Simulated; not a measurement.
# CH4, a composed functional: a self-consistent calculation at fixed positions

Program: an electronic-structure code (development build), plane waves with its own PAW datasets. The system is an isolated atom, molecule or cluster in a periodic box.

## Input

Lengths are in Å, energies in eV and positions fractional. Keys for the starting density, mixing and convergence are left out.

```yaml
crystal:
  lattice:
    - [12.649708, 0.0, 0.0]
    - [0.0, 12.443124, 0.0]
    - [0.0, 0.0, 12.688825]
  atoms:
    - { symbol: C, position: [0.513768483, 0.505456277, 0.501326961] }
    - { symbol: H, position: [0.534179975, 0.559450817, 0.567981416] }
    - { symbol: H, position: [0.433354498, 0.475477605, 0.514524603] }
    - { symbol: H, position: [0.566645502, 0.440549183, 0.495087379] }
    - { symbol: H, position: [0.512897859, 0.550652662, 0.432018584] }
kpoints:
  mp_grid: { grid: [1, 1, 1], shift: [0.0, 0.0, 0.0] }
magnetization:
  spin_polarized: false
scf:
  occupations: { method: fermi_dirac }
  lower_state_search: "off"
hamiltonian:
  pseudopotentials: { kind: paw }
  xc: { exchange: { rpw86: 0.47, rpbe: 0.53 }, correlation: pbe }
basis:
  ecutwfc: 420
```

## Result

- Free energy: -318.7979 eV per cell, -63.7596 eV per atom (its zero depends on the PAW datasets)
- Energy extrapolated to zero smearing: -318.7979 eV per cell
- Valence electrons: 8
- k-points at the start of the run: 1
- Spin: not polarised

Electrons near each atom are the smooth valence density's integral over a sphere (radii in Å: C 1.06, H 0.66). The spheres may overlap, only waves up to 11 Å⁻¹ are summed, and the values aren't ionic charges.

| Atom | Electrons |
|---|---|
| C 1 | 4.67 |
| H 2 | 0.85 |
| H 3 | 0.87 |
| H 4 | 0.92 |
| H 5 | 0.94 |

Long-wave Fourier components of the smooth valence density, as its integral over the cell times exp(-iG·r), in electrons:

| h k l | d, Å | Re | Im |
|---|---|---|---|
| 0 0 1 | 12.689 | -7.61 | 0.09 |
| 1 0 0 | 12.650 | -7.58 | 0.62 |
| 0 1 0 | 12.443 | -7.59 | 0.29 |
| 1 0 1 | 8.959 | 7.20 | -0.66 |
| 1 0 -1 | 8.959 | 7.22 | -0.50 |
| 0 1 1 | 8.884 | 7.21 | -0.32 |
| 0 1 -1 | 8.884 | 7.24 | -0.14 |
| 1 1 0 | 8.871 | 7.16 | -0.88 |
| 1 -1 0 | 8.871 | 7.22 | -0.26 |
| 1 1 1 | 7.270 | -6.81 | 0.83 |
| 1 1 -1 | 7.270 | -6.85 | 0.74 |
| 1 -1 1 | 7.270 | -6.88 | 0.38 |
| 1 -1 -1 | 7.270 | -6.86 | 0.18 |
| 0 0 2 | 6.344 | 6.56 | -0.17 |

This state isn't known to be the ground state.
